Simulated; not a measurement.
# LaSi6, PBEsol with spin-orbit coupling: a self-consistent calculation at fixed positions

Program: an electronic-structure code (development build), plane waves with its own PAW datasets. The cell is a known structure type with other elements put in, then strained and with its atoms displaced. It was generated, and needn't be a real material.

## Input

Lengths are in Å, energies in eV and positions fractional. Keys for the starting density, mixing and convergence are left out.

```yaml
crystal:
  lattice:
    - [5.182884, -0.01402, 0.017414]
    - [-0.01402, 5.104605, 0.009646]
    - [0.017414, 0.009646, 5.080717]
  atoms:
    - { symbol: La, position: [0.993764, 0.986348, 0.998504] }
    - { symbol: Si, position: [0.210729, 0.500202, 0.505934] }
    - { symbol: Si, position: [0.498897, 0.191116, 0.507745] }
    - { symbol: Si, position: [0.814894, 0.511855, 0.511586] }
    - { symbol: Si, position: [0.503218, 0.801598, 0.507592] }
    - { symbol: Si, position: [0.492742, 0.49021, 0.207942] }
    - { symbol: Si, position: [0.494579, 0.502075, 0.806842] }
kpoints:
  mp_grid: { grid: [4, 4, 4], shift: [0.5, 0.0, 0.0] }
magnetization:
  noncollinear: true
  spin_orbit: true
scf:
  occupations: { method: fermi_dirac, width: 0.0238 }
hamiltonian:
  pseudopotentials: { kind: paw_fr }
  xc: pbesol
basis:
  ecutwfc: 420
```

## Result

- Free energy: -9886.7913 eV per cell, -1412.3988 eV per atom (its zero depends on the PAW datasets)
- Energy extrapolated to zero smearing: -9886.7869 eV per cell
- Valence electrons: 35
- k-points at the start of the run: 32
- Spin: spinor wavefunctions, with every site's spin moment under 0.01 μB

Electrons near each atom are the smooth valence density's integral over a sphere (radii in Å: La 1.40, Si 1.40). The spheres may overlap, only waves up to 11 Å⁻¹ are summed, and the values aren't ionic charges.

| Atom | Electrons |
|---|---|
| La 1 | 8.07 |
| Si 2 | 4.61 |
| Si 3 | 4.44 |
| Si 4 | 4.25 |
| Si 5 | 4.55 |
| Si 6 | 4.48 |
| Si 7 | 4.49 |

Long-wave Fourier components of the smooth valence density, as its integral over the cell times exp(-iG·r), in electrons:

| h k l | d, Å | Re | Im |
|---|---|---|---|
| 1 0 0 | 5.183 | -1.55 | -0.05 |
| 0 1 0 | 5.104 | -1.42 | 0.76 |
| 0 0 1 | 5.081 | -1.57 | 0.55 |
| 1 -1 0 | 3.647 | 6.56 | -0.09 |
| 1 0 1 | 3.640 | 6.42 | 0.26 |
| 1 1 0 | 3.627 | 6.13 | 1.04 |
| 1 0 -1 | 3.616 | 6.53 | 0.25 |
| 0 1 1 | 3.608 | 6.22 | 0.24 |
| 0 1 -1 | 3.594 | 6.48 | 0.30 |
| 1 -1 1 | 2.966 | 5.65 | -0.30 |
| 1 1 1 | 2.962 | 5.98 | 0.38 |
| 1 -1 -1 | 2.960 | 5.70 | -0.19 |
| 1 1 -1 | 2.942 | 5.62 | 0.48 |
| 2 0 0 | 2.591 | 4.89 | 0.54 |

This state isn't known to be the ground state.
